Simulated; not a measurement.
# CoMnO2Bi2F2Ca2, a composed functional: a self-consistent calculation at fixed positions

Program: an electronic-structure code (development build), plane waves with its own PAW datasets. The cell is a stack of two films. It was generated, and needn't be a real material.

## Input

Lengths are in Å, energies in eV and positions fractional. Keys for the starting density, mixing and convergence are left out.

```yaml
crystal:
  lattice:
    - [3.392684, 0.008441, -0.008439]
    - [0.008441, 3.238171, 0.010751]
    - [-0.050211, 0.063967, 19.562823]
  atoms:
    - { symbol: Co, position: [0.020052, 0.648373, 0.030805], spin: 3.0 }
    - { symbol: Mn, position: [0.602559, 0.125878, 0.092335], spin: 4.5 }
    - { symbol: O, position: [0.232285, 0.60721, 0.787803], spin: 0.0 }
    - { symbol: O, position: [0.798955, 0.246889, 0.777017], spin: 0.0 }
    - { symbol: Bi, position: [0.201211, 0.174017, 0.697189], spin: 0.0 }
    - { symbol: Bi, position: [0.778284, 0.630038, 0.852553], spin: 0.0 }
    - { symbol: F, position: [0.140147, 0.708827, 0.339929], spin: 0.0 }
    - { symbol: F, position: [0.553684, 0.228562, 0.342863], spin: 0.0 }
    - { symbol: Ca, position: [0.13175, 0.197238, 0.436643], spin: 0.0 }
    - { symbol: Ca, position: [0.698156, 0.727904, 0.249344], spin: 0.0 }
kpoints:
  mp_grid: { grid: [5, 6, 1], shift: [0.5, 0.0, 0.5] }
magnetization:
  spin_polarized: true
scf:
  occupations: { method: methfessel_paxton, width: 0.0832 }
hamiltonian:
  pseudopotentials: { kind: paw }
  xc: { exchange: r2scan, correlation: pbesol }
basis:
  ecutwfc: 500
```

## Result

- Free energy: -40302.3967 eV per cell, -4030.2397 eV per atom (its zero depends on the PAW datasets)
- Energy extrapolated to zero smearing: -40302.3975 eV per cell
- Valence electrons: 108
- k-points at the start of the run: 16
- Spin: collinear
- Total spin moment of the cell: about 5.9 μB

Electrons near each atom are the smooth valence density's integral over a sphere (radii in Å: Co 1.39, Mn 1.40, O 0.95, Bi 1.40, F 0.96, Ca 1.40). The spheres may overlap, only waves up to 11 Å⁻¹ are summed, and the values aren't ionic charges. The spin moments are the program's own, from other spheres that don't overlap.

| Atom | Electrons | Spin moment, μB |
|---|---|---|
| Co 1 | 16.15 | 2.00 |
| Mn 2 | 13.96 | 3.92 |
| O 3 | 5.85 | 0.00 |
| O 4 | 5.90 | 0.00 |
| Bi 5 | 12.79 | 0.00 |
| Bi 6 | 13.19 | 0.00 |
| F 7 | 6.77 | 0.00 |
| F 8 | 6.77 | 0.00 |
| Ca 9 | 8.35 | 0.00 |
| Ca 10 | 8.37 | -0.04 |

Long-wave Fourier components of the smooth valence density, as its integral over the cell times exp(-iG·r), in electrons:

| h k l | d, Å | Re | Im |
|---|---|---|---|
| 0 0 1 | 19.562 | 18.9 | 0.67 |
| 0 0 2 | 9.781 | -13.0 | 9.06 |
| 0 0 3 | 6.521 | 13.5 | -35.3 |
| 0 0 4 | 4.891 | 1.14 | -24.9 |
| 0 0 5 | 3.913 | -6.14 | -20.6 |
| 1 0 0 | 3.393 | 10.8 | 3.92 |
| 1 0 -1 | 3.346 | -2.96 | 7.25 |
| 1 0 1 | 3.340 | 9.47 | 26.5 |
| 0 0 6 | 3.260 | 2.73 | -12.9 |
| 0 1 0 | 3.238 | -5.25 | -0.09 |
| 1 0 -2 | 3.210 | 11.1 | -6.98 |
| 1 0 2 | 3.200 | 7.86 | 2.38 |
| 0 1 1 | 3.198 | -2.88 | 8.61 |
| 0 1 -1 | 3.191 | -13.3 | 21.3 |

This state isn't known to be the ground state.
